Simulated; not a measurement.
# Cl6Se2Ti, r2SCAN: a self-consistent calculation at fixed positions

Program: an electronic-structure code (development build), plane waves with its own PAW datasets. The cell is a known structure type with other elements put in, at an estimated volume. It was generated, and needn't be a real material.

## Input

Lengths are in Å, energies in eV and positions fractional. Keys for the starting density, mixing and convergence are left out.

```yaml
crystal:
  lattice:
    - [0.0, 4.761047, 4.761047]
    - [4.761047, 0.0, 4.761047]
    - [4.761047, 4.761047, 0.0]
  atoms:
    - { symbol: Cl, position: [0.76, 0.24, 0.24] }
    - { symbol: Cl, position: [0.24, 0.76, 0.24] }
    - { symbol: Cl, position: [0.24, 0.76, 0.76] }
    - { symbol: Cl, position: [0.76, 0.24, 0.76] }
    - { symbol: Cl, position: [0.24, 0.24, 0.76] }
    - { symbol: Cl, position: [0.76, 0.76, 0.24] }
    - { symbol: Se, position: [0.25, 0.25, 0.25] }
    - { symbol: Se, position: [0.75, 0.75, 0.75] }
    - { symbol: Ti, position: [0.0, 0.0, 0.0] }
kpoints:
  mp_grid: { grid: [4, 4, 4], shift: [0.0, 0.0, 0.0] }
magnetization:
  spin_polarized: false
scf:
  occupations: { method: fermi_dirac, width: 0.0127 }
  lower_state_search: "off"
hamiltonian:
  pseudopotentials: { kind: paw }
  xc: r2scan
basis:
  ecutwfc: 500
```

## Result

- Free energy: -19965.8182 eV per cell, -2218.4242 eV per atom (its zero depends on the PAW datasets)
- Energy extrapolated to zero smearing: -19965.8159 eV per cell
- Valence electrons: 86
- k-points at the start of the run: 8
- Spin: not polarised

Electrons near each atom are the smooth valence density's integral over a sphere (radii in Å: Cl 1.28, Se 1.40, Ti 1.40). The spheres may overlap, only waves up to 11 Å⁻¹ are summed, and the values aren't ionic charges.

| Atom | Electrons |
|---|---|
| Cl 1 | 6.17 |
| Cl 2 | 6.17 |
| Cl 3 | 6.17 |
| Cl 4 | 6.17 |
| Cl 5 | 6.17 |
| Cl 6 | 6.17 |
| Se 7 | 14.38 |
| Se 8 | 14.38 |
| Ti 9 | 11.29 |

Long-wave Fourier components of the smooth valence density, as its integral over the cell times exp(-iG·r), in electrons:

| h k l | d, Å | Re | Im |
|---|---|---|---|
| 0 0 1 | 5.498 | 12.0 | 0.00 |
| 0 1 0 | 5.498 | 12.0 | 0.00 |
| 1 0 0 | 5.498 | 12.0 | 0.00 |
| 1 1 1 | 5.498 | 12.0 | 0.00 |
| 0 1 1 | 4.761 | -6.61 | 0.00 |
| 1 0 1 | 4.761 | -6.61 | 0.00 |
| 1 1 0 | 4.761 | -6.61 | 0.00 |
| 0 1 -1 | 3.367 | 22.7 | 0.00 |
| 1 0 -1 | 3.367 | 22.7 | 0.00 |
| 1 1 2 | 3.367 | 22.7 | 0.00 |
| 1 2 1 | 3.367 | 22.7 | 0.00 |
| 1 -1 0 | 3.367 | 22.7 | 0.00 |
| 2 1 1 | 3.367 | 22.7 | 0.00 |
| 0 1 2 | 2.871 | 6.47 | 0.00 |

This state isn't known to be the ground state.
